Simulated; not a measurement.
# Ta4As4Te4, r2SCAN: a self-consistent calculation at fixed positions

Program: an electronic-structure code (development build), plane waves with its own PAW datasets. The cell is a known structure type with other elements put in, at an estimated volume, with no exact symmetry. It was generated, and needn't be a real material.

## Input

Lengths are in Å, energies in eV and positions fractional. Keys for the starting density, mixing and convergence are left out.

```yaml
crystal:
  lattice:
    - [7.29257598, 0.02313388, -0.01939682]
    - [0.01233282, 3.87565552, -0.0013182]
    - [-0.02544298, -0.00324411, 9.55094819]
  atoms:
    - { symbol: Ta, position: [0.250599, 0.229475, 0.346337] }
    - { symbol: Ta, position: [0.26201, 0.76103, 0.843671] }
    - { symbol: Ta, position: [0.704345, 0.216038, 0.148302] }
    - { symbol: Ta, position: [0.771542, 0.755709, 0.644309] }
    - { symbol: As, position: [0.126278, 0.278957, 0.030464] }
    - { symbol: As, position: [0.393298, 0.730909, 0.554694] }
    - { symbol: As, position: [0.569796, 0.284818, 0.460453] }
    - { symbol: As, position: [0.885551, 0.797732, 0.956873] }
    - { symbol: Te, position: [0.113636, 0.253315, 0.645299] }
    - { symbol: Te, position: [0.427269, 0.819134, 0.159888] }
    - { symbol: Te, position: [0.598682, 0.342709, 0.848907] }
    - { symbol: Te, position: [0.934533, 0.781995, 0.314866] }
kpoints:
  mp_grid: { grid: [3, 5, 2], shift: [0.5, 0.0, 0.0] }
magnetization:
  spin_polarized: false
scf:
  occupations: { method: fermi_dirac }
  lower_state_search: "off"
hamiltonian:
  pseudopotentials: { kind: paw }
  xc: r2scan
basis:
  ecutwfc: 500
```

## Result

- Free energy: -87211.0567 eV per cell, -7267.5881 eV per atom (its zero depends on the PAW datasets)
- Energy extrapolated to zero smearing: -87210.8767 eV per cell
- Valence electrons: 176
- k-points at the start of the run: 16
- Spin: not polarised

Electrons near each atom are the smooth valence density's integral over a sphere (radii in Å: Ta 1.40, As 1.40, Te 1.40). The spheres may overlap, only waves up to 11 Å⁻¹ are summed, and the values aren't ionic charges.

| Atom | Electrons |
|---|---|
| Ta 1 | 11.05 |
| Ta 2 | 10.95 |
| Ta 3 | 11.08 |
| Ta 4 | 10.83 |
| As 5 | 14.04 |
| As 6 | 14.26 |
| As 7 | 14.26 |
| As 8 | 14.04 |
| Te 9 | 14.18 |
| Te 10 | 14.33 |
| Te 11 | 14.17 |
| Te 12 | 14.15 |

Long-wave Fourier components of the smooth valence density, as its integral over the cell times exp(-iG·r), in electrons:

| h k l | d, Å | Re | Im |
|---|---|---|---|
| 0 0 1 | 9.551 | 1.77 | -0.06 |
| 1 0 0 | 7.292 | -6.37 | -5.64 |
| 1 0 -1 | 5.811 | 12.3 | 4.59 |
| 1 0 1 | 5.781 | 13.4 | 7.03 |
| 0 0 2 | 4.775 | 9.73 | -3.27 |
| 1 0 -2 | 4.005 | 1.16 | -4.39 |
| 1 0 2 | 3.985 | -6.40 | 0.83 |
| 0 1 0 | 3.876 | 1.82 | 0.65 |
| 2 0 0 | 3.646 | 0.15 | -3.27 |
| 0 1 -1 | 3.592 | 6.45 | 12.5 |
| 0 1 1 | 3.590 | 0.81 | -9.63 |
| 1 1 0 | 3.431 | 0.89 | 3.49 |
| 1 -1 0 | 3.413 | 11.4 | -4.77 |
| 2 0 -1 | 3.413 | -19.3 | 5.73 |

This state isn't known to be the ground state.
